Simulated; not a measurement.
# Cl, a composed functional: a self-consistent calculation at fixed positions

Program: an electronic-structure code (development build), plane waves with its own PAW datasets. The system is an isolated atom, molecule or cluster in a periodic box.

## Input

Lengths are in Å, energies in eV and positions fractional. Keys for the starting density, mixing and convergence are left out.

```yaml
crystal:
  lattice:
    - [9.760536, 0.0, 0.0]
    - [0.0, 9.245661, 0.0]
    - [0.0, 0.0, 10.088317]
  atoms:
    - { symbol: Cl, position: [0.413569, 0.919768, 0.937828] }
kpoints:
  mp_grid: { grid: [1, 1, 1], shift: [0.0, 0.0, 0.0] }
magnetization:
  spin_polarized: false
scf:
  occupations: { method: fermi_dirac, width: 0.0194 }
  lower_state_search: "off"
hamiltonian:
  pseudopotentials: { kind: paw }
  xc: { exchange: r2scan, correlation: pbe }
basis:
  ecutwfc: 500
```

## Result

- Free energy: -1081.5784 eV per cell, -1081.5784 eV per atom (its zero depends on the PAW datasets)
- Energy extrapolated to zero smearing: -1081.5522 eV per cell
- Valence electrons: 7
- k-points at the start of the run: 1
- Spin: not polarised

Electrons near each atom are the smooth valence density's integral over a sphere (radii in Å: Cl 1.28). The spheres may overlap, only waves up to 11 Å⁻¹ are summed, and the values aren't ionic charges.

| Atom | Electrons |
|---|---|
| Cl 1 | 5.85 |

Long-wave Fourier components of the smooth valence density, as its integral over the cell times exp(-iG·r), in electrons:

| h k l | d, Å | Re | Im |
|---|---|---|---|
| 0 0 1 | 10.088 | 6.06 | 2.50 |
| 1 0 0 | 9.761 | -5.59 | -3.37 |
| 0 1 0 | 9.246 | 5.67 | 3.13 |
| 1 0 1 | 7.015 | -3.64 | -4.91 |
| 1 0 -1 | 7.015 | -6.04 | -0.93 |
| 0 1 1 | 6.816 | 3.79 | 4.73 |
| 0 1 -1 | 6.816 | 6.02 | 0.69 |
| 1 1 0 | 6.712 | -3.02 | -5.23 |
| 1 -1 0 | 6.712 | -6.03 | -0.23 |
| 1 1 1 | 5.588 | -0.75 | -5.61 |
| 1 1 -1 | 5.588 | -4.48 | -3.45 |
| 1 -1 1 | 5.588 | -5.14 | -2.36 |
| 1 -1 -1 | 5.588 | -5.31 | 1.95 |
| 0 0 2 | 5.044 | 3.83 | 3.80 |

This state isn't known to be the ground state.
